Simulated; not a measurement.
# VMn2O6, PBE with on-site exact exchange: a self-consistent calculation at fixed positions

Program: an electronic-structure code (development build), plane waves with its own PAW datasets. The cell is a known structure type with other elements put in, at an estimated volume. It was generated, and needn't be a real material.

## Input

Lengths are in Å, energies in eV and positions fractional. Keys for the starting density, mixing and convergence are left out.

```yaml
crystal:
  lattice:
    - [0.0, 3.52130891, 0.0]
    - [4.64555777, -1.76065445, 0.0]
    - [2.44305279, 0.0, -6.18620976]
  atoms:
    - { symbol: V, position: [0.0, 0.0, 0.0], spin: 2.0 }
    - { symbol: Mn, position: [0.8148, 0.6126, 0.6554], spin: 4.5 }
    - { symbol: Mn, position: [0.2022, 0.3874, 0.3446], spin: 4.5 }
    - { symbol: O, position: [0.673, 0.308, 0.89] }
    - { symbol: O, position: [0.365, 0.692, 0.11] }
    - { symbol: O, position: [0.978, 0.93, 0.723] }
    - { symbol: O, position: [0.048, 0.07, 0.277] }
    - { symbol: O, position: [0.708, 0.384, 0.436] }
    - { symbol: O, position: [0.324, 0.616, 0.564] }
kpoints:
  mp_grid: { grid: [6, 4, 3], shift: [0.0, 0.0, 0.5] }
magnetization:
  spin_polarized: true
scf:
  occupations: { method: fermi_dirac }
hamiltonian:
  pseudopotentials: { kind: paw }
  xc: pbe
  hubbard:
    projectors: all-electron-ortho-atomic
    sites:
      - { species: Mn, l: d, exx: { coeff: 0.14 } }
      - { species: V, l: d, exx: { coeff: 0.21 } }
basis:
  ecutwfc: 420
```

## Result

- Free energy: -14102.5558 eV per cell, -1566.9506 eV per atom (its zero depends on the PAW datasets)
- Energy extrapolated to zero smearing: -14102.4979 eV per cell
- Valence electrons: 79
- k-points at the start of the run: 38
- Spin: collinear
- Total spin moment of the cell: about 7.0 μB

Electrons near each atom are the smooth valence density's integral over a sphere (radii in Å: V 1.40, Mn 1.40, O 0.95). The spheres may overlap, only waves up to 11 Å⁻¹ are summed, and the values aren't ionic charges. The spin moments are the program's own, from other spheres that don't overlap.

| Atom | Electrons | Spin moment, μB |
|---|---|---|
| V 1 | 12.03 | 1.55 |
| Mn 2 | 16.39 | 2.15 |
| Mn 3 | 16.39 | 2.15 |
| O 4 | 5.73 | -0.04 |
| O 5 | 5.73 | -0.04 |
| O 6 | 5.72 | -0.06 |
| O 7 | 5.72 | -0.06 |
| O 8 | 5.71 | -0.08 |
| O 9 | 5.71 | -0.08 |

Long-wave Fourier components of the smooth valence density, as its integral over the cell times exp(-iG·r), in electrons:

| h k l | d, Å | Re | Im |
|---|---|---|---|
| 0 0 1 | 6.186 | -7.29 | 0.00 |
| 0 1 1 | 4.377 | 9.02 | 0.00 |
| 0 1 0 | 4.321 | -10.4 | 0.00 |
| 1 -1 0 | 3.261 | 16.4 | -0.15 |
| 1 0 0 | 3.261 | 16.4 | -0.15 |
| 0 1 2 | 3.114 | 27.6 | 0.00 |
| 0 0 2 | 3.093 | -0.07 | 0.00 |
| 1 -1 -1 | 3.065 | -17.4 | 1.76 |
| 1 0 1 | 3.065 | -17.4 | 1.76 |
| 0 1 -1 | 3.055 | 31.0 | 0.00 |
| 1 0 -1 | 2.733 | 19.7 | -0.69 |
| 1 -1 1 | 2.733 | 19.7 | -0.69 |
| 1 -1 -2 | 2.418 | -0.27 | 1.36 |
| 1 0 2 | 2.418 | -0.27 | 1.36 |

This state isn't known to be the ground state.
